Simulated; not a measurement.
# Fe2Se8Lu4, a composed functional: a self-consistent calculation at fixed positions

Program: an electronic-structure code (development build), plane waves with its own PAW datasets. The cell is a known structure type with other elements put in, then strained and with its atoms displaced. It was generated, and needn't be a real material.

## Input

Lengths are in Å, energies in eV and positions fractional. Keys for the starting density, mixing and convergence are left out.

```yaml
crystal:
  lattice:
    - [0.014401, 5.645578, 5.549016]
    - [5.658715, -0.027261, 5.590678]
    - [5.561188, 5.589713, 0.070266]
  atoms:
    - { symbol: Fe, position: [0.996685, 0.004183, 0.996462] }
    - { symbol: Fe, position: [0.249289, 0.236241, 0.254933] }
    - { symbol: Se, position: [0.372019, 0.374543, 0.382875] }
    - { symbol: Se, position: [0.38358, 0.874602, 0.874612] }
    - { symbol: Se, position: [0.381297, 0.371355, 0.873464] }
    - { symbol: Se, position: [0.879541, 0.369248, 0.873285] }
    - { symbol: Se, position: [0.874934, 0.363374, 0.384047] }
    - { symbol: Se, position: [0.867822, 0.884215, 0.872698] }
    - { symbol: Se, position: [0.364915, 0.881108, 0.383332] }
    - { symbol: Se, position: [0.874099, 0.886288, 0.377558] }
    - { symbol: Lu, position: [0.631061, 0.63305, 0.609419] }
    - { symbol: Lu, position: [0.111816, 0.630084, 0.643439] }
    - { symbol: Lu, position: [0.614542, 0.619633, 0.145471] }
    - { symbol: Lu, position: [0.634228, 0.129777, 0.628647] }
kpoints:
  mp_grid: { grid: [3, 3, 3], shift: [0.5, 0.0, 0.5] }
magnetization:
  spin_polarized: false
scf:
  occupations: { method: fermi_dirac, width: 0.0202 }
  lower_state_search: "off"
hamiltonian:
  pseudopotentials: { kind: paw }
  xc: { exchange: r2scan, correlation: pbesol }
basis:
  ecutwfc: 500
```

## Result

- Free energy: -111891.9559 eV per cell, -7992.2826 eV per atom (its zero depends on the PAW datasets)
- Energy extrapolated to zero smearing: -111891.9558 eV per cell
- Valence electrons: 260
- k-points at the start of the run: 14
- Spin: not polarised

Electrons near each atom are the smooth valence density's integral over a sphere (radii in Å: Fe 1.40, Se 1.40, Lu 1.40). The spheres may overlap, only waves up to 11 Å⁻¹ are summed, and the values aren't ionic charges.

| Atom | Electrons |
|---|---|
| Fe 1 | 15.36 |
| Fe 2 | 15.39 |
| Se 3 | 15.17 |
| Se 4 | 15.17 |
| Se 5 | 15.23 |
| Se 6 | 15.20 |
| Se 7 | 15.28 |
| Se 8 | 15.28 |
| Se 9 | 15.27 |
| Se 10 | 15.23 |
| Lu 11 | 22.78 |
| Lu 12 | 22.81 |
| Lu 13 | 22.78 |
| Lu 14 | 22.90 |

Long-wave Fourier components of the smooth valence density, as its integral over the cell times exp(-iG·r), in electrons:

| h k l | d, Å | Re | Im |
|---|---|---|---|
| 0 1 0 | 6.518 | -12.5 | 14.0 |
| 1 1 1 | 6.476 | -22.6 | -14.7 |
| 1 0 0 | 6.452 | -15.6 | 19.6 |
| 0 0 1 | 6.368 | -21.1 | 18.3 |
| 1 0 1 | 5.631 | -0.80 | 1.03 |
| 0 1 1 | 5.601 | 0.64 | -0.57 |
| 1 1 0 | 5.534 | 2.93 | -1.26 |
| 1 -1 0 | 4.001 | 25.8 | 1.62 |
| 1 2 1 | 3.977 | 25.4 | 3.44 |
| 2 1 1 | 3.957 | 25.3 | -1.74 |
| 1 1 2 | 3.942 | 25.4 | -4.21 |
| 0 1 -1 | 3.936 | 25.2 | -1.92 |
| 1 0 -1 | 3.898 | 25.9 | -7.89 |
| 0 2 1 | 3.407 | 36.2 | 32.4 |

This state isn't known to be the ground state.
